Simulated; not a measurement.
# SbBO4, r2SCAN: a self-consistent calculation at fixed positions

Program: an electronic-structure code (development build), plane waves with its own PAW datasets. The cell is a known structure type with other elements put in, at an estimated volume, with no exact symmetry. It was generated, and needn't be a real material.

## Input

Lengths are in Å, energies in eV and positions fractional. Keys for the starting density, mixing and convergence are left out.

```yaml
crystal:
  lattice:
    - [0.01043428, 4.60334468, -0.11723287]
    - [4.65903619, 0.01043428, -0.02149976]
    - [2.35112339, 2.39624758, -3.68330134]
  atoms:
    - { symbol: Sb, position: [0.997992, 0.997033, 0.996149] }
    - { symbol: B, position: [0.745776, 0.249668, 0.491188] }
    - { symbol: O, position: [0.40631, 0.297854, 0.70517] }
    - { symbol: O, position: [0.709313, 0.129285, 0.271458] }
    - { symbol: O, position: [0.888658, 0.982614, 0.705942] }
    - { symbol: O, position: [0.015036, 0.600404, 0.282574] }
kpoints:
  mp_grid: { grid: [5, 5, 5], shift: [0.0, 0.5, 0.5] }
magnetization:
  spin_polarized: false
scf:
  occupations: { method: fermi_dirac, width: 0.0389 }
  lower_state_search: "off"
hamiltonian:
  pseudopotentials: { kind: paw }
  xc: r2scan
basis:
  ecutwfc: 500
```

## Result

- Free energy: -8928.1323 eV per cell, -1488.0221 eV per atom (its zero depends on the PAW datasets)
- Energy extrapolated to zero smearing: -8928.1323 eV per cell
- Valence electrons: 42
- k-points at the start of the run: 63
- Spin: not polarised

Electrons near each atom are the smooth valence density's integral over a sphere (radii in Å: Sb 1.40, B 1.15, O 0.95). The spheres may overlap, only waves up to 11 Å⁻¹ are summed, and the values aren't ionic charges.

| Atom | Electrons |
|---|---|
| Sb 1 | 15.36 |
| B 2 | 4.24 |
| O 3 | 6.04 |
| O 4 | 5.99 |
| O 5 | 5.90 |
| O 6 | 5.96 |

Long-wave Fourier components of the smooth valence density, as its integral over the cell times exp(-iG·r), in electrons:

| h k l | d, Å | Re | Im |
|---|---|---|---|
| 1 0 1 | 3.970 | 13.7 | -5.92 |
| 0 1 1 | 3.931 | 13.0 | 7.11 |
| 0 1 0 | 3.899 | 13.2 | -6.37 |
| 1 0 0 | 3.794 | 13.5 | 6.49 |
| 0 0 1 | 3.610 | 4.01 | -0.07 |
| 1 1 1 | 3.280 | 7.35 | -0.14 |
| 1 -1 0 | 3.266 | 7.47 | -0.60 |
| 1 1 2 | 2.480 | 9.08 | -12.1 |
| 1 -1 1 | 2.458 | 7.73 | 13.3 |
| 1 -1 -1 | 2.388 | 7.09 | -12.4 |
| 1 1 0 | 2.378 | 8.51 | 12.4 |
| 0 2 1 | 2.329 | -2.47 | 0.51 |
| 2 0 1 | 2.300 | -2.32 | 0.48 |
| 1 0 2 | 2.178 | 3.73 | -1.07 |

This state isn't known to be the ground state.
